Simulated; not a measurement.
# ClBr3Rb2I2Pd, PBEsol +U: a self-consistent calculation at fixed positions

Program: an electronic-structure code (development build), plane waves with its own PAW datasets. The cell is a crystal's, with a point defect. It was generated, and needn't be a real material.

## Input

Lengths are in Å, energies in eV and positions fractional. Keys for the starting density, mixing and convergence are left out.

```yaml
crystal:
  lattice:
    - [-4.069058, 4.194499, 4.713331]
    - [3.945917, -4.108557, 4.518452]
    - [4.27679, 4.316288, -4.633228]
  atoms:
    - { symbol: Cl, position: [0.193366, 0.189373, 0.392398] }
    - { symbol: Br, position: [0.195566, 0.794483, 0.997165] }
    - { symbol: Br, position: [0.777106, 0.791096, 0.582258] }
    - { symbol: Br, position: [0.811608, 0.215537, 0.020068] }
    - { symbol: Rb, position: [0.251645, 0.744818, 0.508439] }
    - { symbol: Rb, position: [0.745478, 0.248354, 0.51223] }
    - { symbol: I, position: [0.343867, 0.362511, 0.994054] }
    - { symbol: I, position: [0.654914, 0.653926, 0.000596] }
    - { symbol: Pd, position: [0.008376, 0.011866, 0.007354] }
kpoints:
  mp_grid: { grid: [3, 3, 3], shift: [0.0, 0.5, 0.0] }
magnetization:
  spin_polarized: false
scf:
  occupations: { method: fermi_dirac, width: 0.0147 }
  lower_state_search: "off"
hamiltonian:
  pseudopotentials: { kind: paw }
  xc: pbesol
  hubbard:
    projectors: all-electron-ortho-atomic
    sites: [{ species: Pd, l: d, u_eff: 3.6 }]
basis:
  ecutwfc: 420
```

## Result

- Free energy: -37482.3505 eV per cell, -4164.7056 eV per atom (its zero depends on the PAW datasets)
- Energy extrapolated to zero smearing: -37482.3505 eV per cell
- Valence electrons: 98
- k-points at the start of the run: 14
- Spin: not polarised

Electrons near each atom are the smooth valence density's integral over a sphere (radii in Å: Cl 1.28, Br 1.40, Rb 1.40, I 1.40, Pd 1.40). The spheres may overlap, only waves up to 11 Å⁻¹ are summed, and the values aren't ionic charges.

| Atom | Electrons |
|---|---|
| Cl 1 | 6.18 |
| Br 2 | 6.16 |
| Br 3 | 6.02 |
| Br 4 | 6.17 |
| Rb 5 | 7.42 |
| Rb 6 | 7.42 |
| I 7 | 15.00 |
| I 8 | 15.00 |
| Pd 9 | 17.48 |

Eigenvalues of the Hubbard occupation matrices (for one spin):

- Pd 9 4d: 0.64 0.93 0.99 0.99 1.00

Long-wave Fourier components of the smooth valence density, as its integral over the cell times exp(-iG·r), in electrons:

| h k l | d, Å | Re | Im |
|---|---|---|---|
| 1 0 0 | 6.315 | 6.45 | -0.97 |
| 1 0 -1 | 6.222 | 6.64 | 0.56 |
| 0 1 -1 | 6.192 | 4.46 | 1.10 |
| 0 0 1 | 6.060 | 32.9 | -0.86 |
| 0 1 0 | 6.051 | 4.37 | -0.39 |
| 1 -1 0 | 5.764 | 33.0 | 2.37 |
| 1 1 -1 | 4.614 | 14.2 | -1.12 |
| 1 -1 1 | 4.251 | 35.8 | -0.24 |
| 1 -1 -1 | 4.106 | 35.2 | 2.66 |
| 1 1 -2 | 3.683 | 17.9 | 2.49 |
| 2 0 -1 | 3.662 | 17.2 | 0.93 |
| 1 1 0 | 3.659 | 16.8 | -2.78 |
| 1 0 1 | 3.563 | -2.39 | -2.49 |
| 0 1 -2 | 3.551 | -4.85 | 1.94 |

This state isn't known to be the ground state.
